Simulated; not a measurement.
# Mn2O4, r2SCAN: a self-consistent calculation at fixed positions

Program: an electronic-structure code (development build), plane waves with its own PAW datasets. The cell is a known structure type with other elements put in, at an estimated volume. It was generated, and needn't be a real material.

## Input

Lengths are in Å, energies in eV and positions fractional. Keys for the starting density, mixing and convergence are left out.

```yaml
crystal:
  lattice:
    - [4.49520583, 0.0, 0.0]
    - [0.0, 4.49520583, 0.0]
    - [0.0, 0.0, 2.95493109]
  atoms:
    - { symbol: Mn, position: [0.0, 0.0, 0.0], spin: 3.0 }
    - { symbol: Mn, position: [0.5, 0.5, 0.5], spin: -3.0 }
    - { symbol: O, position: [0.304, 0.304, 0.0] }
    - { symbol: O, position: [0.696, 0.696, 0.0] }
    - { symbol: O, position: [0.804, 0.196, 0.5] }
    - { symbol: O, position: [0.196, 0.804, 0.5] }
kpoints:
  mp_grid: { grid: [4, 4, 6], shift: [0.0, 0.0, 0.5] }
magnetization:
  spin_polarized: true
scf:
  occupations: { method: fermi_dirac, width: 0.0107 }
hamiltonian:
  pseudopotentials: { kind: paw }
  xc: r2scan
basis:
  ecutwfc: 500
```

## Result

- Free energy: -10083.6690 eV per cell, -1680.6115 eV per atom (its zero depends on the PAW datasets)
- Energy extrapolated to zero smearing: -10083.6690 eV per cell
- Valence electrons: 54
- k-points at the start of the run: 21
- Spin: collinear
- Total spin moment of the cell: about 0.0 μB

Electrons near each atom are the smooth valence density's integral over a sphere (radii in Å: Mn 1.40, O 0.95). The spheres may overlap, only waves up to 11 Å⁻¹ are summed, and the values aren't ionic charges. The spin moments are the program's own, from other spheres that don't overlap.

| Atom | Electrons | Spin moment, μB |
|---|---|---|
| Mn 1 | 15.36 | 2.51 |
| Mn 2 | 15.36 | -2.51 |
| O 3 | 5.71 | -0.03 |
| O 4 | 5.71 | -0.03 |
| O 5 | 5.71 | 0.03 |
| O 6 | 5.71 | 0.03 |

Long-wave Fourier components of the smooth valence density, as its integral over the cell times exp(-iG·r), in electrons:

| h k l | d, Å | Re | Im |
|---|---|---|---|
| 1 1 0 | 3.179 | 22.8 | 0.00 |
| 1 -1 0 | 3.179 | 22.8 | 0.00 |
| 0 1 1 | 2.469 | 12.7 | 0.00 |
| 0 1 -1 | 2.469 | 12.7 | 0.00 |
| 1 0 1 | 2.469 | 12.7 | 0.00 |
| 1 0 -1 | 2.469 | 12.7 | 0.00 |
| 0 2 0 | 2.248 | 5.79 | 0.00 |
| 2 0 0 | 2.248 | 5.79 | 0.00 |
| 1 1 1 | 2.164 | -11.9 | 0.00 |
| 1 1 -1 | 2.164 | -11.9 | 0.00 |
| 1 -1 1 | 2.164 | 11.9 | 0.00 |
| 1 -1 -1 | 2.164 | 11.9 | 0.00 |
| 1 2 0 | 2.010 | 7.22 | 0.00 |
| 1 -2 0 | 2.010 | -7.22 | 0.00 |

This state isn't known to be the ground state.
